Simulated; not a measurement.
# BaSm2O5Co, PBE: a self-consistent calculation at fixed positions

Program: an electronic-structure code (development build), plane waves with its own PAW datasets. The cell is a crystal's, with a point defect. It was generated, and needn't be a real material.

## Input

Lengths are in Å, energies in eV and positions fractional. Keys for the starting density, mixing and convergence are left out.

```yaml
crystal:
  lattice:
    - [0.024335, 6.122496, -0.059078]
    - [3.71409, 0.015616, 0.04224]
    - [1.803962, 3.127618, -5.768112]
  atoms:
    - { symbol: Ba, position: [0.010435, 0.026536, 0.007289] }
    - { symbol: Sm, position: [0.731902, 0.227146, 0.576008] }
    - { symbol: Sm, position: [0.298387, 0.828144, 0.403447] }
    - { symbol: O, position: [0.470548, 0.468876, 0.028714] }
    - { symbol: O, position: [0.46611, 0.004154, 0.026493] }
    - { symbol: O, position: [0.114861, 0.394077, 0.278658] }
    - { symbol: O, position: [0.589846, 0.322808, 0.307127] }
    - { symbol: O, position: [0.895456, 0.617537, 0.705646] }
    - { symbol: Co, position: [0.405101, 0.634271, 0.721938] }
kpoints:
  mp_grid: { grid: [4, 5, 3], shift: [0.5, 0.0, 0.0] }
magnetization:
  spin_polarized: false
scf:
  occupations: { method: fermi_dirac, width: 0.1024 }
  lower_state_search: "off"
hamiltonian:
  pseudopotentials: { kind: paw }
  xc: pbe
total_charge: -1
basis:
  ecutwfc: 420
```

## Result

- Free energy: -30380.3287 eV per cell, -3375.5921 eV per atom (its zero depends on the PAW datasets)
- Energy extrapolated to zero smearing: -30379.6656 eV per cell
- Valence electrons: 90
- k-points at the start of the run: 30
- Spin: not polarised

Electrons near each atom are the smooth valence density's integral over a sphere (radii in Å: Ba 1.40, Sm 1.40, O 0.95, Co 1.39). The spheres may overlap, only waves up to 11 Å⁻¹ are summed, and the values aren't ionic charges.

| Atom | Electrons |
|---|---|
| Ba 1 | 7.49 |
| Sm 2 | 14.07 |
| Sm 3 | 14.02 |
| O 4 | 5.42 |
| O 5 | 5.57 |
| O 6 | 5.64 |
| O 7 | 5.62 |
| O 8 | 5.61 |
| Co 9 | 16.89 |

Long-wave Fourier components of the smooth valence density, as its integral over the cell times exp(-iG·r), in electrons:

| h k l | d, Å | Re | Im |
|---|---|---|---|
| 0 0 1 | 5.758 | -11.7 | 6.31 |
| 1 0 1 | 5.450 | -6.09 | -8.60 |
| 1 0 0 | 5.361 | -18.1 | -8.01 |
| 0 1 0 | 3.558 | -8.12 | 3.23 |
| 0 1 1 | 3.511 | -7.59 | -9.61 |
| 1 0 2 | 3.282 | 14.4 | 7.28 |
| 1 0 -1 | 3.223 | 5.75 | 1.68 |
| 1 1 1 | 3.187 | -10.8 | 11.7 |
| 1 -1 0 | 3.163 | -14.9 | 6.03 |
| 2 0 1 | 3.061 | 3.16 | 1.38 |
| 0 0 2 | 2.879 | -3.85 | -4.49 |
| 1 -1 1 | 2.808 | 8.31 | 2.73 |
| 1 1 0 | 2.799 | 23.0 | -3.87 |
| 1 1 2 | 2.777 | 7.72 | -2.60 |

This state isn't known to be the ground state.
